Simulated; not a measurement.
# Mn2W2O8, PBE: a self-consistent calculation at fixed positions

Program: an electronic-structure code (development build), plane waves with its own PAW datasets. The cell is strained, with displaced atoms. It was generated, and needn't be a real material.

## Input

Lengths are in Å, energies in eV and positions fractional. Keys for the starting density, mixing and convergence are left out.

```yaml
crystal:
  lattice:
    - [4.660547, 0.044047, -0.096531]
    - [0.052562, 5.804263, -0.043075]
    - [-0.195874, -0.038262, 4.896839]
  atoms:
    - { symbol: Mn, position: [0.512463, 0.684985, 0.249953] }
    - { symbol: Mn, position: [0.497798, 0.310913, 0.751] }
    - { symbol: W, position: [0.002812, 0.172163, 0.242679] }
    - { symbol: W, position: [0.993812, 0.821592, 0.749395] }
    - { symbol: O, position: [0.208688, 0.105922, 0.947487] }
    - { symbol: O, position: [0.78605, 0.10303, 0.569013] }
    - { symbol: O, position: [0.788792, 0.892471, 0.054526] }
    - { symbol: O, position: [0.22575, 0.904982, 0.445163] }
    - { symbol: O, position: [0.239428, 0.372775, 0.392784] }
    - { symbol: O, position: [0.749294, 0.372346, 0.109985] }
    - { symbol: O, position: [0.741237, 0.620332, 0.609531] }
    - { symbol: O, position: [0.236239, 0.627676, 0.900042] }
kpoints:
  mp_grid: { grid: [4, 3, 4], shift: [0.0, 0.0, 0.5] }
magnetization:
  spin_polarized: false
scf:
  occupations: { method: fermi_dirac }
  lower_state_search: "off"
hamiltonian:
  pseudopotentials: { kind: paw }
  xc: pbe
basis:
  ecutwfc: 420
```

## Result

- Free energy: -33104.8489 eV per cell, -2758.7374 eV per atom (its zero depends on the PAW datasets)
- Energy extrapolated to zero smearing: -33104.6145 eV per cell
- Valence electrons: 106
- k-points at the start of the run: 24
- Spin: not polarised

Electrons near each atom are the smooth valence density's integral over a sphere (radii in Å: Mn 1.40, W 1.40, O 0.95). The spheres may overlap, only waves up to 11 Å⁻¹ are summed, and the values aren't ionic charges.

| Atom | Electrons |
|---|---|
| Mn 1 | 14.40 |
| Mn 2 | 14.38 |
| W 3 | 14.11 |
| W 4 | 14.01 |
| O 5 | 5.84 |
| O 6 | 5.77 |
| O 7 | 5.83 |
| O 8 | 5.76 |
| O 9 | 5.81 |
| O 10 | 5.83 |
| O 11 | 5.80 |
| O 12 | 5.84 |

Long-wave Fourier components of the smooth valence density, as its integral over the cell times exp(-iG·r), in electrons:

| h k l | d, Å | Re | Im |
|---|---|---|---|
| 0 1 0 | 5.803 | 2.13 | -0.30 |
| 0 0 1 | 4.891 | 0.84 | 0.18 |
| 1 0 0 | 4.652 | 0.46 | 1.01 |
| 0 1 -1 | 3.767 | -1.08 | -0.30 |
| 0 1 1 | 3.714 | 1.25 | 0.23 |
| 1 1 0 | 3.662 | 18.1 | -0.71 |
| 1 -1 0 | 3.599 | 20.9 | -0.51 |
| 1 0 -1 | 3.478 | 1.30 | 0.01 |
| 1 0 1 | 3.274 | 1.00 | 0.16 |
| 1 1 -1 | 3.014 | 32.5 | 0.45 |
| 1 -1 -1 | 2.953 | -29.6 | 0.93 |
| 0 2 0 | 2.901 | -17.9 | -0.80 |
| 1 1 1 | 2.855 | -30.2 | 1.29 |
| 1 -1 1 | 2.848 | 29.3 | -0.91 |

This state isn't known to be the ground state.
